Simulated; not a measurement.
# Au2Tl2S8, PBE with spin-orbit coupling: a self-consistent calculation at fixed positions

Program: an electronic-structure code (development build), plane waves with its own PAW datasets. The cell is a known structure type with other elements put in, at an estimated volume. It was generated, and needn't be a real material.

## Input

Lengths are in Å, energies in eV and positions fractional. Keys for the starting density, mixing and convergence are left out.

```yaml
crystal:
  lattice:
    - [0.0, 5.537056, 0.0]
    - [5.84504, -2.768528, 0.0]
    - [1.927437, 0.0, -8.998329]
  atoms:
    - { symbol: Au, position: [0.0, 0.5, 0.5] }
    - { symbol: Au, position: [0.5, 0.5, 0.0] }
    - { symbol: Tl, position: [0.226, 0.0, 0.75] }
    - { symbol: Tl, position: [0.774, 0.0, 0.25] }
    - { symbol: S, position: [0.7956, 0.124, 0.57] }
    - { symbol: S, position: [0.6716, 0.876, 0.93] }
    - { symbol: S, position: [0.2044, 0.876, 0.43] }
    - { symbol: S, position: [0.3284, 0.124, 0.07] }
    - { symbol: S, position: [0.7211, 0.5388, 0.645] }
    - { symbol: S, position: [0.1823, 0.4612, 0.855] }
    - { symbol: S, position: [0.2789, 0.4612, 0.355] }
    - { symbol: S, position: [0.8177, 0.5388, 0.145] }
kpoints:
  mp_grid: { grid: [4, 3, 2], shift: [0.0, 0.5, 0.5] }
magnetization:
  noncollinear: true
  spin_orbit: true
scf:
  occupations: { method: gaussian, width: 0.2414 }
hamiltonian:
  pseudopotentials: { kind: paw_fr }
  xc: pbe
basis:
  ecutwfc: 420
```

## Result

- Free energy: -56542.4521 eV per cell, -4711.8710 eV per atom (its zero depends on the PAW datasets)
- Energy extrapolated to zero smearing: -56542.2357 eV per cell
- Valence electrons: 112
- k-points at the start of the run: 12
- Spin: spinor wavefunctions, with every site's spin moment under 0.01 μB

Electrons near each atom are the smooth valence density's integral over a sphere (radii in Å: Au 1.40, Tl 1.40, S 1.32). The spheres may overlap, only waves up to 11 Å⁻¹ are summed, and the values aren't ionic charges.

| Atom | Electrons |
|---|---|
| Au 1 | 18.65 |
| Au 2 | 18.65 |
| Tl 3 | 11.09 |
| Tl 4 | 11.09 |
| S 5 | 5.29 |
| S 6 | 5.29 |
| S 7 | 5.29 |
| S 8 | 5.29 |
| S 9 | 5.26 |
| S 10 | 5.26 |
| S 11 | 5.26 |
| S 12 | 5.26 |

Long-wave Fourier components of the smooth valence density, as its integral over the cell times exp(-iG·r), in electrons:

| h k l | d, Å | Re | Im |
|---|---|---|---|
| 0 1 0 | 5.715 | -16.4 | 0.00 |
| 1 0 0 | 4.983 | 3.38 | 0.00 |
| 1 -1 0 | 4.983 | 3.38 | 0.00 |
| 1 0 1 | 4.538 | -20.8 | 0.00 |
| 1 -1 -1 | 4.538 | 20.8 | 0.00 |
| 0 0 2 | 4.499 | 17.4 | 0.00 |
| 1 0 -1 | 4.200 | -42.8 | 0.00 |
| 1 -1 1 | 4.200 | 42.8 | 0.00 |
| 0 1 2 | 3.961 | -39.8 | 0.00 |
| 1 0 2 | 3.502 | 8.63 | 0.00 |
| 1 -1 -2 | 3.502 | 8.62 | 0.00 |
| 0 1 -2 | 3.222 | -27.8 | 0.00 |
| 1 0 -2 | 3.197 | -13.9 | 0.00 |
| 1 -1 2 | 3.197 | -13.9 | 0.00 |

This state isn't known to be the ground state.
